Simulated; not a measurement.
# Co2O2, PBE +U: a self-consistent calculation at fixed positions

Program: an electronic-structure code (development build), plane waves with its own PAW datasets. The cell is a known structure type with other elements put in, at an estimated volume. It was generated, and needn't be a real material.

## Input

Lengths are in Å, energies in eV and positions fractional. Keys for the starting density, mixing and convergence are left out.

```yaml
crystal:
  lattice:
    - [4.27795116, 2.13897558, 2.13897558]
    - [2.13897558, 4.27795116, 2.13897558]
    - [2.13897558, 2.13897558, 4.27795116]
  atoms:
    - { symbol: Co, position: [0.0, 0.0, 0.0], spin: 3.0 }
    - { symbol: Co, position: [0.5, 0.5, 0.5], spin: -3.0 }
    - { symbol: O, position: [0.25, 0.25, 0.25] }
    - { symbol: O, position: [0.75, 0.75, 0.75] }
kpoints:
  mp_grid: { grid: [7, 7, 7], shift: [0.5, 0.5, 0.5] }
magnetization:
  spin_polarized: true
scf:
  occupations: { method: fermi_dirac, width: 0.0189 }
hamiltonian:
  pseudopotentials: { kind: paw }
  xc: pbe
  hubbard:
    sites: [{ species: Co, l: d, u_eff: 6.86 }]
    projectors: all-electron-ortho-atomic
basis:
  ecutwfc: 420
```

## Result

- Free energy: -11381.9786 eV per cell, -2845.4947 eV per atom (its zero depends on the PAW datasets)
- Energy extrapolated to zero smearing: -11381.9786 eV per cell
- Valence electrons: 46
- k-points at the start of the run: 44
- Spin: collinear
- Total spin moment of the cell: about 0.0 μB

Electrons near each atom are the smooth valence density's integral over a sphere (radii in Å: Co 1.39, O 0.95). The spheres may overlap, only waves up to 11 Å⁻¹ are summed, and the values aren't ionic charges. The spin moments are the program's own, from other spheres that don't overlap.

| Atom | Electrons | Spin moment, μB |
|---|---|---|
| Co 1 | 16.45 | 2.63 |
| Co 2 | 16.45 | -2.63 |
| O 3 | 5.77 | 0.00 |
| O 4 | 5.77 | 0.00 |

Long-wave Fourier components of the smooth valence density, as its integral over the cell times exp(-iG·r), in electrons:

| h k l | d, Å | Re | Im |
|---|---|---|---|
| 0 1 1 | 2.470 | 14.6 | 0.00 |
| 1 0 1 | 2.470 | 14.6 | 0.00 |
| 1 1 0 | 2.470 | 14.6 | 0.00 |
| 2 2 2 | 2.470 | 14.7 | 0.00 |
| 1 1 2 | 2.139 | 26.8 | 0.00 |
| 1 2 1 | 2.139 | 26.8 | 0.00 |
| 2 1 1 | 2.139 | 26.8 | 0.00 |
| 1 0 -1 | 1.512 | 17.9 | 0.00 |
| 1 -1 0 | 1.512 | 17.9 | 0.00 |
| 0 1 -1 | 1.512 | 17.9 | 0.00 |
| 2 3 3 | 1.512 | 18.3 | 0.00 |
| 3 2 3 | 1.512 | 18.3 | 0.00 |
| 3 3 2 | 1.512 | 18.3 | 0.00 |
| 0 0 2 | 1.290 | 8.93 | 0.00 |

This state isn't known to be the ground state.
